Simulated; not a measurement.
# La6Sb2O6, PBE: a self-consistent calculation at fixed positions

Program: an electronic-structure code (development build), plane waves with its own PAW datasets. The cell is strained, with displaced atoms. It was generated, and needn't be a real material.

## Input

Lengths are in Å, energies in eV and positions fractional. Keys for the starting density, mixing and convergence are left out.

```yaml
crystal:
  lattice:
    - [0.007095, 4.031823, -0.07638]
    - [6.969594, -2.003937, 0.08689]
    - [-1.108341, 2.215867, -11.122307]
  atoms:
    - { symbol: La, position: [0.637464, 0.796765, 0.54032] }
    - { symbol: La, position: [0.363386, 0.231996, 0.440145] }
    - { symbol: La, position: [0.620869, 0.358557, 0.114982] }
    - { symbol: La, position: [0.378637, 0.628644, 0.896428] }
    - { symbol: La, position: [0.145127, 0.082836, 0.780953] }
    - { symbol: La, position: [0.836084, 0.892602, 0.213656] }
    - { symbol: Sb, position: [0.093675, 0.554076, 0.314023] }
    - { symbol: Sb, position: [0.862699, 0.433968, 0.693925] }
    - { symbol: O, position: [0.141376, 0.948314, 0.598206] }
    - { symbol: O, position: [0.813676, 0.050212, 0.414194] }
    - { symbol: O, position: [0.442394, 0.093825, 0.213994] }
    - { symbol: O, position: [0.546621, 0.922788, 0.788714] }
    - { symbol: O, position: [0.130453, 0.311479, 0.980083] }
    - { symbol: O, position: [0.821636, 0.702206, 0.005884] }
kpoints:
  mp_grid: { grid: [5, 3, 2], shift: [0.0, 0.5, 0.5] }
magnetization:
  spin_polarized: false
scf:
  occupations: { method: fermi_dirac, width: 0.0145 }
  lower_state_search: "off"
hamiltonian:
  pseudopotentials: { kind: paw }
  xc: pbe
basis:
  ecutwfc: 420
```

## Result

- Free energy: -53897.5420 eV per cell, -3849.8244 eV per atom (its zero depends on the PAW datasets)
- Energy extrapolated to zero smearing: -53897.5401 eV per cell
- Valence electrons: 132
- k-points at the start of the run: 15
- Spin: not polarised

Electrons near each atom are the smooth valence density's integral over a sphere (radii in Å: La 1.40, Sb 1.40, O 0.95). The spheres may overlap, only waves up to 11 Å⁻¹ are summed, and the values aren't ionic charges.

| Atom | Electrons |
|---|---|
| La 1 | 8.28 |
| La 2 | 8.20 |
| La 3 | 8.30 |
| La 4 | 8.28 |
| La 5 | 8.41 |
| La 6 | 8.22 |
| Sb 7 | 13.31 |
| Sb 8 | 13.24 |
| O 9 | 5.75 |
| O 10 | 5.71 |
| O 11 | 5.68 |
| O 12 | 5.67 |
| O 13 | 5.61 |
| O 14 | 5.63 |

Long-wave Fourier components of the smooth valence density, as its integral over the cell times exp(-iG·r), in electrons:

| h k l | d, Å | Re | Im |
|---|---|---|---|
| 0 0 1 | 11.070 | -5.32 | -0.39 |
| 0 1 0 | 6.933 | -1.83 | -0.93 |
| 0 1 -1 | 6.181 | -8.97 | -1.01 |
| 0 1 1 | 5.612 | -11.7 | 2.09 |
| 0 0 2 | 5.535 | -11.8 | 2.60 |
| 0 1 -2 | 4.571 | 1.23 | 4.36 |
| 0 1 2 | 4.117 | -3.85 | 0.01 |
| 1 -1 1 | 3.848 | 3.37 | 1.18 |
| 1 0 1 | 3.823 | -4.36 | 0.09 |
| 1 0 0 | 3.815 | 8.05 | 3.85 |
| 1 -1 0 | 3.763 | -1.66 | -0.64 |
| 0 0 3 | 3.690 | 5.96 | -1.04 |
| 1 -1 2 | 3.518 | 0.10 | 4.49 |
| 0 2 0 | 3.467 | 12.8 | 3.42 |

This state isn't known to be the ground state.
